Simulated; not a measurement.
# TeCs2Br6, a composed functional: a self-consistent calculation at fixed positions

Program: an electronic-structure code (development build), plane waves with its own PAW datasets. The cell is a slab in vacuum. It was generated, and needn't be a real material.

## Input

Lengths are in Å, energies in eV and positions fractional. Keys for the starting density, mixing and convergence are left out.

```yaml
crystal:
  lattice:
    - [7.514404, 0.0, 0.0]
    - [3.952698, 6.410843, 0.0]
    - [0.0, 0.0, 19.98770984]
  atoms:
    - { symbol: Te, position: [0.166266, 0.173409, 0.49819164] }
    - { symbol: Cs, position: [0.523764, 0.464282, 0.57473867] }
    - { symbol: Cs, position: [0.845664, 0.834339, 0.42526133] }
    - { symbol: Br, position: [0.325714, 0.281791, 0.43651765] }
    - { symbol: Br, position: [0.004405, 0.465994, 0.57057765] }
    - { symbol: Br, position: [0.021404, 0.977128, 0.56728419] }
    - { symbol: Br, position: [0.325533, 0.850505, 0.43454121] }
    - { symbol: Br, position: [0.504837, 0.98384, 0.5692809] }
    - { symbol: Br, position: [0.844798, 0.350123, 0.43834028] }
kpoints:
  mp_grid: { grid: [3, 3, 1], shift: [0.5, 0.0, 0.0] }
magnetization:
  spin_polarized: false
scf:
  occupations: { method: gaussian, width: 0.0584 }
  lower_state_search: "off"
hamiltonian:
  pseudopotentials: { kind: paw }
  xc:
    exchange: { pbe: { weight: 1.0, kappa: 1.278, mu: 0.2781 } }
    correlation: pbesol
efield:
  axis: 3
  dipole_correction: true
basis:
  ecutwfc: 420
```

## Result

- Free energy: -35514.6481 eV per cell, -3946.0720 eV per atom (its zero depends on the PAW datasets)
- Energy extrapolated to zero smearing: -35514.6481 eV per cell
- Valence electrons: 76
- k-points at the start of the run: 5
- Spin: not polarised

Electrons near each atom are the smooth valence density's integral over a sphere (radii in Å: Te 1.40, Cs 1.40, Br 1.40). The spheres may overlap, only waves up to 11 Å⁻¹ are summed, and the values aren't ionic charges.

| Atom | Electrons |
|---|---|
| Te 1 | 14.70 |
| Cs 2 | 6.70 |
| Cs 3 | 6.70 |
| Br 4 | 6.49 |
| Br 5 | 6.29 |
| Br 6 | 6.19 |
| Br 7 | 6.27 |
| Br 8 | 6.17 |
| Br 9 | 6.29 |

Long-wave Fourier components of the smooth valence density, as the integral over the cell of the density times exp(-iG·r), in electrons:

| h k l | d, Å | Re | Im |
|---|---|---|---|
| 0 0 1 | 19.988 | -69.0 | 0.54 |
| 0 0 2 | 9.994 | 50.6 | -0.69 |
| 0 0 3 | 6.663 | -27.3 | 0.27 |
| 1 1 0 | 6.569 | -9.10 | -13.7 |
| 0 1 0 | 6.411 | 8.16 | -13.2 |
| 1 0 0 | 6.396 | 7.81 | -11.6 |
| 1 1 1 | 6.240 | 8.97 | 15.2 |
| 1 1 -1 | 6.240 | 8.66 | 11.7 |
| 0 1 1 | 6.104 | -6.93 | 11.5 |
| 0 1 -1 | 6.104 | -8.86 | 14.8 |
| 1 0 1 | 6.092 | -7.71 | 10.2 |
| 1 0 -1 | 6.092 | -7.60 | 13.0 |
| 1 1 2 | 5.489 | -8.11 | -15.8 |
| 1 1 -2 | 5.489 | -7.96 | -9.92 |

This state isn't known to be the ground state.
